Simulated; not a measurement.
# RhCe2In8, r2SCAN: a self-consistent calculation at fixed positions

Program: an electronic-structure code (development build), plane waves with its own PAW datasets. The cell is a slab in vacuum. It was generated, and needn't be a real material.

## Input

Lengths are in Å, energies in eV and positions fractional. Keys for the starting density, mixing and convergence are left out.

```yaml
crystal:
  lattice:
    - [4.625131, 0.0, 0.0]
    - [-0.012828, -4.665726, 0.0]
    - [0.0, 0.0, 27.7141198]
  atoms:
    - { symbol: Rh, position: [0.968329, 0.004964, 0.69329713] }
    - { symbol: Ce, position: [0.022696, 0.979331, 0.39230539] }
    - { symbol: Ce, position: [0.998431, 0.019768, 0.56309282] }
    - { symbol: In, position: [0.996578, 0.552244, 0.47441164] }
    - { symbol: In, position: [0.47404, 0.991439, 0.46579448] }
    - { symbol: In, position: [0.029969, 0.49464, 0.30670287] }
    - { symbol: In, position: [0.51854, 0.014702, 0.31291906] }
    - { symbol: In, position: [0.994367, 0.499385, 0.64490229] }
    - { symbol: In, position: [0.497314, 0.985164, 0.64492141] }
    - { symbol: In, position: [0.447712, 0.502034, 0.38525548] }
    - { symbol: In, position: [0.494052, 0.49583, 0.56118443] }
kpoints:
  mp_grid: { grid: [4, 4, 1], shift: [0.5, 0.5, 0.0] }
magnetization:
  spin_polarized: false
scf:
  occupations: { method: gaussian, width: 0.0173 }
  lower_state_search: standard
hamiltonian:
  pseudopotentials: { kind: paw }
  xc: r2scan
efield:
  axis: 3
  dipole_correction: true
basis:
  ecutwfc: 500
```

## Result

- Free energy: -64489.8121 eV per cell, -5862.7102 eV per atom (its zero depends on the PAW datasets)
- Energy extrapolated to zero smearing: -64489.8114 eV per cell
- Valence electrons: 145
- k-points at the start of the run: 8
- Spin: not polarised

Electrons near each atom are the smooth valence density's integral over a sphere (radii in Å: Rh 1.40, Ce 1.40, In 1.40). The spheres may overlap, only waves up to 11 Å⁻¹ are summed, and the values aren't ionic charges.

| Atom | Electrons |
|---|---|
| Rh 1 | 16.16 |
| Ce 2 | 9.44 |
| Ce 3 | 9.31 |
| In 4 | 11.49 |
| In 5 | 11.52 |
| In 6 | 11.39 |
| In 7 | 11.42 |
| In 8 | 11.51 |
| In 9 | 11.53 |
| In 10 | 11.58 |
| In 11 | 11.50 |

Long-wave Fourier components of the smooth valence density, as its integral over the cell times exp(-iG·r), in electrons:

| h k l | d, Å | Re | Im |
|---|---|---|---|
| 0 0 1 | 27.714 | -98.3 | 0.89 |
| 0 0 2 | 13.857 | 7.34 | -2.13 |
| 0 0 3 | 9.238 | 40.4 | 0.73 |
| 0 0 4 | 6.928 | -19.5 | 4.96 |
| 0 0 5 | 5.543 | -18.7 | -10.1 |
| 0 1 0 | 4.666 | 9.57 | 2.92 |
| 1 0 0 | 4.625 | 9.35 | -3.89 |
| 0 0 6 | 4.619 | 21.6 | 8.08 |
| 0 1 1 | 4.601 | -1.38 | 10.1 |
| 0 1 -1 | 4.601 | -2.07 | -16.9 |
| 1 0 1 | 4.562 | -7.53 | 17.9 |
| 1 0 -1 | 4.562 | 5.31 | -9.67 |
| 0 1 2 | 4.422 | -12.9 | -4.28 |
| 0 1 -2 | 4.422 | -9.47 | 12.1 |

This state isn't known to be the ground state.
